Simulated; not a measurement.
# Ba2Ti2O6, r2SCAN +U: a self-consistent calculation at fixed positions

Program: an electronic-structure code (development build), plane waves with its own PAW datasets. The cell matches entry 2100859 of the Crystallography Open Database, at 1.044 times its volume per atom.

## Input

Lengths are in Å, energies in eV and positions fractional. Keys for the starting density, mixing and convergence are left out.

```yaml
crystal:
  lattice:
    - [4.05799083, 0.0, 0.0]
    - [0.0, 4.05799083, 0.0]
    - [0.0, 0.0, 8.15291122]
  atoms:
    - { symbol: Ba, position: [0.0, 0.0, 0.0] }
    - { symbol: Ba, position: [0.0, 0.0, 0.5] }
    - { symbol: Ti, position: [0.5, 0.5, 0.245] }
    - { symbol: Ti, position: [0.5, 0.5, 0.745] }
    - { symbol: O, position: [0.5, 0.5, 0.0095] }
    - { symbol: O, position: [0.5, 0.5, 0.5095] }
    - { symbol: O, position: [0.5, 0.0, 0.2585] }
    - { symbol: O, position: [0.5, 0.0, 0.7585] }
    - { symbol: O, position: [0.0, 0.5, 0.2585] }
    - { symbol: O, position: [0.0, 0.5, 0.7585] }
kpoints:
  mp_grid: { grid: [5, 5, 3], shift: [0.5, 0.5, 0.0] }
magnetization:
  spin_polarized: false
scf:
  occupations: { method: fermi_dirac }
hamiltonian:
  pseudopotentials: { kind: paw }
  xc: r2scan
  hubbard:
    projectors: atomic
    sites: [{ species: Ti, l: d, u: 2.64, j: 0.53 }]
basis:
  ecutwfc: 500
```

## Result

- Free energy: -20362.7396 eV per cell, -2036.2740 eV per atom (its zero depends on the PAW datasets)
- Energy extrapolated to zero smearing: -20362.7396 eV per cell
- Valence electrons: 80
- k-points at the start of the run: 12
- Spin: not polarised

Electrons near each atom are the smooth valence density's integral over a sphere (radii in Å: Ba 1.40, Ti 1.40, O 0.95). The spheres may overlap, only waves up to 11 Å⁻¹ are summed, and the values aren't ionic charges.

| Atom | Electrons |
|---|---|
| Ba 1 | 7.41 |
| Ba 2 | 7.41 |
| Ti 3 | 11.42 |
| Ti 4 | 11.42 |
| O 5 | 5.72 |
| O 6 | 5.72 |
| O 7 | 5.72 |
| O 8 | 5.72 |
| O 9 | 5.72 |
| O 10 | 5.72 |

Eigenvalues of the Hubbard occupation matrices (for one spin):

- Ti 3 3d: 0.28 0.29 0.29 0.46 0.46
- Ti 4 3d: 0.28 0.29 0.29 0.46 0.46

Long-wave Fourier components of the smooth valence density, as its integral over the cell times exp(-iG·r), in electrons:

| h k l | d, Å | Re | Im |
|---|---|---|---|
| 0 0 2 | 4.077 | -17.0 | -0.14 |
| 0 1 0 | 4.058 | -17.0 | 0.00 |
| 1 0 0 | 4.058 | -17.0 | 0.00 |
| 0 1 2 | 2.876 | 11.2 | 1.97 |
| 0 1 -2 | 2.876 | 11.2 | -1.97 |
| 1 0 2 | 2.876 | 11.2 | 1.97 |
| 1 0 -2 | 2.876 | 11.2 | -1.97 |
| 1 1 0 | 2.869 | 11.1 | 0.00 |
| 1 -1 0 | 2.869 | 11.1 | 0.00 |
| 1 1 2 | 2.346 | 14.5 | -3.23 |
| 1 1 -2 | 2.346 | 14.5 | 3.23 |
| 1 -1 2 | 2.346 | 14.5 | -3.23 |
| 1 -1 -2 | 2.346 | 14.5 | 3.23 |
| 0 0 4 | 2.038 | 30.0 | -2.97 |

This state isn't known to be the ground state.
